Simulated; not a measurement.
# Ce2Au4In2, r2SCAN: a self-consistent calculation at fixed positions

Program: an electronic-structure code (development build), plane waves with its own PAW datasets. The cell matches entry 1510379 of the Crystallography Open Database, at 0.991 times its volume per atom.

## Input

Lengths are in Å, energies in eV and positions fractional. Keys for the starting density, mixing and convergence are left out.

```yaml
crystal:
  lattice:
    - [3.53464344, 3.53464344, 7.06928688]
    - [-3.53464344, 3.53464344, 0.0]
    - [3.53464344, 3.53464344, 0.0]
  symmetry: { detect: false, time_reversal: true }
  atoms:
    - { symbol: Ce, position: [0.0, 0.0, 0.0], spin: 1.0 }
    - { symbol: Ce, position: [0.5, 0.5, 0.0], spin: 1.0 }
    - { symbol: Au, position: [0.25, 0.0, 0.25] }
    - { symbol: Au, position: [0.75, 0.5, 0.25] }
    - { symbol: Au, position: [0.25, 0.5, 0.75] }
    - { symbol: Au, position: [0.75, 0.0, 0.75] }
    - { symbol: In, position: [0.0, 0.5, 0.5] }
    - { symbol: In, position: [0.5, 0.0, 0.5] }
kpoints:
  mp_grid: { grid: [3, 4, 5], shift: [0.0, 0.5, 0.5] }
magnetization:
  spin_polarized: true
scf:
  occupations: { method: fermi_dirac }
  lower_state_search: "off"
hamiltonian:
  pseudopotentials: { kind: paw }
  xc: r2scan
basis:
  ecutwfc: 500
```

## Result

- Free energy: -77062.9649 eV per cell, -9632.8706 eV per atom (its zero depends on the PAW datasets)
- Energy extrapolated to zero smearing: -77062.8666 eV per cell
- Valence electrons: 126
- k-points at the start of the run: 30
- Spin: collinear
- Total spin moment of the cell: about 0.0 μB

Electrons near each atom are the smooth valence density's integral over a sphere (radii in Å: Ce 1.40, Au 1.40, In 1.40). The spheres may overlap, only waves up to 11 Å⁻¹ are summed, and the values aren't ionic charges. The spin moments are the program's own, from other spheres that don't overlap.

| Atom | Electrons | Spin moment, μB |
|---|---|---|
| Ce 1 | 9.35 | -0.89 |
| Ce 2 | 9.35 | 0.89 |
| Au 3 | 17.92 | 0.00 |
| Au 4 | 17.92 | 0.00 |
| Au 5 | 17.92 | 0.00 |
| Au 6 | 17.92 | 0.00 |
| In 7 | 11.44 | 0.02 |
| In 8 | 11.44 | -0.02 |

Long-wave Fourier components of the smooth valence density, as its integral over the cell times exp(-iG·r), in electrons:

| h k l | d, Å | Re | Im |
|---|---|---|---|
| 0 0 1 | 4.082 | -5.15 | 0.00 |
| 1 1 0 | 4.082 | -5.15 | 0.00 |
| 1 -1 0 | 4.082 | -5.15 | 0.00 |
| 2 0 1 | 4.082 | -5.15 | 0.00 |
| 1 1 1 | 3.535 | -24.6 | 0.00 |
| 1 -1 1 | 3.535 | -24.6 | 0.00 |
| 2 0 0 | 3.535 | -24.6 | 0.00 |
| 3 1 1 | 2.499 | 57.6 | 0.00 |
| 3 -1 1 | 2.499 | 57.6 | 0.00 |
| 0 2 0 | 2.499 | 57.7 | 0.00 |
| 1 1 -1 | 2.499 | 57.6 | 0.00 |
| 1 -1 -1 | 2.499 | 57.6 | 0.00 |
| 2 0 2 | 2.499 | 57.7 | 0.00 |
| 0 2 1 | 2.131 | -6.43 | 0.00 |

This state isn't known to be the ground state. An open f shell has many self-consistent states, and a run often ends in a higher one.
